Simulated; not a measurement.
# HgCs, HSE06: a self-consistent calculation at fixed positions

Program: an electronic-structure code (development build), plane waves with its own PAW datasets. The cell is a known structure type with other elements put in, then strained and with its atoms displaced. It was generated, and needn't be a real material.

## Input

Lengths are in Å, energies in eV and positions fractional. Keys for the starting density, mixing and convergence are left out.

```yaml
crystal:
  lattice:
    - [4.196996, 0.084892, -0.031807]
    - [0.084892, 4.053423, 0.060681]
    - [-0.031807, 0.060681, 4.031643]
  atoms:
    - { symbol: Hg, position: [0.012335, 0.007825, 0.982221] }
    - { symbol: Cs, position: [0.50586, 0.518617, 0.476959] }
kpoints:
  mp_grid: { grid: [3, 3, 3], shift: [0, 0, 0] }
magnetization:
  spin_polarized: false
scf:
  occupations: { method: cold, width: 0.0868 }
hamiltonian:
  pseudopotentials: { kind: paw }
  xc: hse06
basis:
  ecutwfc: 420
```

## Result

The hybrid ran on the mesh above. Its free energy and density were then corrected to a 4×5×5 mesh, by adding the change that a PBE run showed between the two meshes.

- Free energy: -19492.2931 eV per cell, -9746.1466 eV per atom (its zero depends on the PAW datasets)
- Valence electrons: 29
- k-points at the start of the run: 14
- Spin: not polarised

Electrons near each atom are the smooth valence density's integral over a sphere (radii in Å: Hg 1.40, Cs 1.40). The spheres may overlap, only waves up to 11 Å⁻¹ are summed, and the values aren't ionic charges.

| Atom | Electrons |
|---|---|
| Hg 1 | 18.59 |
| Cs 2 | 6.72 |

Long-wave Fourier components of the smooth valence density, as its integral over the cell times exp(-iG·r), in electrons:

| h k l | d, Å | Re | Im |
|---|---|---|---|
| 1 0 0 | 4.194 | 10.7 | -1.03 |
| 0 1 0 | 4.050 | 10.6 | -0.20 |
| 0 0 1 | 4.030 | 10.5 | 1.02 |
| 1 1 0 | 2.975 | 15.2 | -2.01 |
| 1 0 -1 | 2.930 | 14.9 | -2.82 |
| 0 1 1 | 2.901 | 14.9 | 0.84 |
| 1 0 1 | 2.882 | 14.8 | 0.70 |
| 1 -1 0 | 2.854 | 14.7 | -0.13 |
| 0 1 -1 | 2.814 | 14.2 | -2.56 |
| 1 1 1 | 2.406 | 8.33 | -0.14 |
| 1 1 -1 | 2.381 | 8.11 | -1.87 |
| 1 -1 -1 | 2.366 | 8.20 | -1.28 |
| 1 -1 1 | 2.294 | 8.08 | 0.48 |
| 2 0 0 | 2.097 | 9.11 | -1.36 |

This state isn't known to be the ground state.
